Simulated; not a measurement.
# ZnSnLi2, LDA: a self-consistent calculation at fixed positions

Program: an electronic-structure code (development build), plane waves with its own PAW datasets. The cell is a known structure type with other elements put in, then strained and with its atoms displaced. It was generated, and needn't be a real material.

## Input

Lengths are in Å, energies in eV and positions fractional. Keys for the starting density, mixing and convergence are left out.

```yaml
crystal:
  lattice:
    - [-0.018919, 3.181726, 3.158536]
    - [3.145319, -0.004205, 3.143821]
    - [3.200499, 3.222191, -0.059384]
  atoms:
    - { symbol: Zn, position: [0.754759, 0.713529, 0.771348] }
    - { symbol: Sn, position: [0.488466, 0.476163, 0.539883] }
    - { symbol: Li, position: [0.016819, 0.014352, 0.983434] }
    - { symbol: Li, position: [0.247369, 0.252659, 0.259825] }
kpoints:
  mp_grid: { grid: [5, 5, 5], shift: [0.0, 0.5, 0.0] }
magnetization:
  spin_polarized: false
scf:
  occupations: { method: fermi_dirac }
  lower_state_search: "off"
hamiltonian:
  pseudopotentials: { kind: paw }
  xc: lda
basis:
  ecutwfc: 420
```

## Result

- Free energy: -9530.4990 eV per cell, -2382.6248 eV per atom (its zero depends on the PAW datasets)
- Energy extrapolated to zero smearing: -9530.4923 eV per cell
- Valence electrons: 32
- k-points at the start of the run: 63
- Spin: not polarised

Electrons near each atom are the smooth valence density's integral over a sphere (radii in Å: Zn 1.40, Sn 1.40, Li 1.40). The spheres may overlap, only waves up to 11 Å⁻¹ are summed, and the values aren't ionic charges.

| Atom | Electrons |
|---|---|
| Zn 1 | 11.33 |
| Sn 2 | 12.46 |
| Li 3 | 2.72 |
| Li 4 | 2.84 |

Long-wave Fourier components of the smooth valence density, as its integral over the cell times exp(-iG·r), in electrons:

| h k l | d, Å | Re | Im |
|---|---|---|---|
| 0 0 1 | 3.742 | -6.20 | 9.90 |
| 1 0 0 | 3.680 | -7.23 | 6.37 |
| 0 1 0 | 3.657 | -9.56 | 5.38 |
| 1 1 1 | 3.650 | -6.77 | -7.17 |
| 1 0 1 | 3.204 | -0.12 | -0.02 |
| 0 1 1 | 3.182 | -0.12 | -1.51 |
| 1 1 0 | 3.180 | -0.20 | -0.21 |
| 1 0 -1 | 2.276 | 15.9 | 2.44 |
| 0 1 -1 | 2.273 | 15.3 | 4.62 |
| 1 1 2 | 2.270 | 15.9 | -2.31 |
| 1 -1 0 | 2.245 | 15.8 | -2.21 |
| 2 1 1 | 2.241 | 16.0 | 0.13 |
| 1 2 1 | 2.224 | 15.6 | 2.31 |
| 1 0 2 | 1.947 | -4.71 | -2.24 |

This state isn't known to be the ground state.
